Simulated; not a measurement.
# Lu4I4O4, a composed functional: a self-consistent calculation at fixed positions

Program: an electronic-structure code (development build), plane waves with its own PAW datasets. The cell is a known structure type with other elements put in, at an estimated volume, with no exact symmetry. It was generated, and needn't be a real material.

## Input

Lengths are in Å, energies in eV and positions fractional. Keys for the starting density, mixing and convergence are left out.

```yaml
crystal:
  lattice:
    - [8.14787727, 0.00062409, -0.04521928]
    - [0.00031204, 3.9774771, -0.0403383]
    - [-0.0538448, -0.09606544, 9.30148993]
  atoms:
    - { symbol: Lu, position: [0.362682, 0.743067, 0.399484] }
    - { symbol: Lu, position: [0.867644, 0.788497, 0.369824] }
    - { symbol: Lu, position: [0.134293, 0.265273, 0.60743] }
    - { symbol: Lu, position: [0.630212, 0.256874, 0.61577] }
    - { symbol: I, position: [0.129484, 0.321035, 0.171106] }
    - { symbol: I, position: [0.62934, 0.2619, 0.161496] }
    - { symbol: I, position: [0.356896, 0.792881, 0.820109] }
    - { symbol: I, position: [0.88265, 0.755964, 0.822015] }
    - { symbol: O, position: [0.378133, 0.191729, 0.505258] }
    - { symbol: O, position: [0.891336, 0.234857, 0.483365] }
    - { symbol: O, position: [0.130166, 0.746401, 0.458472] }
    - { symbol: O, position: [0.609195, 0.732715, 0.512643] }
kpoints:
  mp_grid: { grid: [3, 5, 2], shift: [0.5, 0.5, 0.5] }
magnetization:
  spin_polarized: false
scf:
  occupations: { method: fermi_dirac }
  lower_state_search: "off"
hamiltonian:
  pseudopotentials: { kind: paw }
  xc: { exchange: r2scan, correlation: pbesol }
basis:
  ecutwfc: 500
```

## Result

- Free energy: -91475.7323 eV per cell, -7622.9777 eV per atom (its zero depends on the PAW datasets)
- Energy extrapolated to zero smearing: -91475.7323 eV per cell
- Valence electrons: 192
- k-points at the start of the run: 15
- Spin: not polarised

Electrons near each atom are the smooth valence density's integral over a sphere (radii in Å: Lu 1.40, I 1.40, O 0.95). The spheres may overlap, only waves up to 11 Å⁻¹ are summed, and the values aren't ionic charges.

| Atom | Electrons |
|---|---|
| Lu 1 | 23.20 |
| Lu 2 | 22.81 |
| Lu 3 | 22.73 |
| Lu 4 | 22.78 |
| I 5 | 15.14 |
| I 6 | 15.11 |
| I 7 | 15.12 |
| I 8 | 15.11 |
| O 9 | 5.82 |
| O 10 | 5.77 |
| O 11 | 5.81 |
| O 12 | 5.77 |

Long-wave Fourier components of the smooth valence density, as its integral over the cell times exp(-iG·r), in electrons:

| h k l | d, Å | Re | Im |
|---|---|---|---|
| 0 0 1 | 9.300 | -64.8 | -1.10 |
| 1 0 0 | 8.148 | 1.75 | -3.60 |
| 1 0 -1 | 6.163 | 0.05 | 8.02 |
| 1 0 1 | 6.094 | 3.86 | -0.02 |
| 0 0 2 | 4.650 | 2.84 | -0.14 |
| 2 0 0 | 4.074 | -9.57 | -0.47 |
| 1 0 -2 | 4.058 | -8.54 | -12.5 |
| 1 0 2 | 4.019 | -3.13 | 1.48 |
| 0 1 0 | 3.977 | 0.25 | 0.70 |
| 2 0 -1 | 3.747 | -3.81 | -1.85 |
| 2 0 1 | 3.716 | 9.85 | -0.64 |
| 0 1 -1 | 3.684 | -12.4 | -4.61 |
| 0 1 1 | 3.630 | 5.62 | 3.52 |
| 1 -1 0 | 3.574 | -4.80 | 2.51 |

This state isn't known to be the ground state.
